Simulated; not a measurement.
# B2Lu, PBE: a self-consistent calculation at fixed positions

Program: an electronic-structure code (development build), plane waves with its own PAW datasets. The cell is a known structure type with other elements put in, then strained and with its atoms displaced. It was generated, and needn't be a real material.

## Input

Lengths are in Å, energies in eV and positions fractional. Keys for the starting density, mixing and convergence are left out.

```yaml
crystal:
  lattice:
    - [1.671785, 2.920169, -0.007505]
    - [-1.69619, 2.93426, -0.001967]
    - [-0.006955, -0.006868, 4.229683]
  atoms:
    - { symbol: B, position: [0.352892, 0.375383, 0.520953] }
    - { symbol: B, position: [0.6709, 0.673698, 0.513692] }
    - { symbol: Lu, position: [0.931739, 0.046243, 0.044523] }
kpoints:
  mp_grid: { grid: [6, 6, 4], shift: [0.0, 0.5, 0.5] }
magnetization:
  spin_polarized: false
scf:
  occupations: { method: fermi_dirac }
  lower_state_search: "off"
hamiltonian:
  pseudopotentials: { kind: paw }
  xc: pbe
basis:
  ecutwfc: 420
```

## Result

- Free energy: -15045.2476 eV per cell, -5015.0825 eV per atom (its zero depends on the PAW datasets)
- Energy extrapolated to zero smearing: -15045.2214 eV per cell
- Valence electrons: 31
- k-points at the start of the run: 72
- Spin: not polarised

Electrons near each atom are the smooth valence density's integral over a sphere (radii in Å: B 1.15, Lu 1.40). The spheres may overlap, only waves up to 11 Å⁻¹ are summed, and the values aren't ionic charges.

| Atom | Electrons |
|---|---|
| B 1 | 2.76 |
| B 2 | 2.76 |
| Lu 3 | 22.89 |

Long-wave Fourier components of the smooth valence density, as the integral over the cell of the density times exp(-iG·r), in electrons:

| h k l | d, Å | Re | Im |
|---|---|---|---|
| 0 0 1 | 4.230 | 15.3 | -5.15 |
| 0 1 0 | 2.930 | 14.6 | -4.61 |
| 1 1 0 | 2.927 | 15.8 | 2.56 |
| 1 0 0 | 2.909 | 13.9 | 7.13 |
| 1 1 -1 | 2.411 | 14.2 | 5.92 |
| 0 1 1 | 2.410 | 13.5 | -8.26 |
| 0 1 -1 | 2.407 | 15.8 | -0.21 |
| 1 1 1 | 2.403 | 15.2 | -2.26 |
| 1 0 -1 | 2.402 | 12.1 | 9.62 |
| 1 0 1 | 2.392 | 15.5 | 2.01 |
| 0 0 2 | 2.115 | 12.3 | -7.24 |
| 1 1 -2 | 1.717 | 7.97 | 6.78 |
| 0 1 2 | 1.716 | 6.71 | -7.82 |
| 1 0 -2 | 1.714 | 5.61 | 8.78 |

This state isn't known to be the ground state.
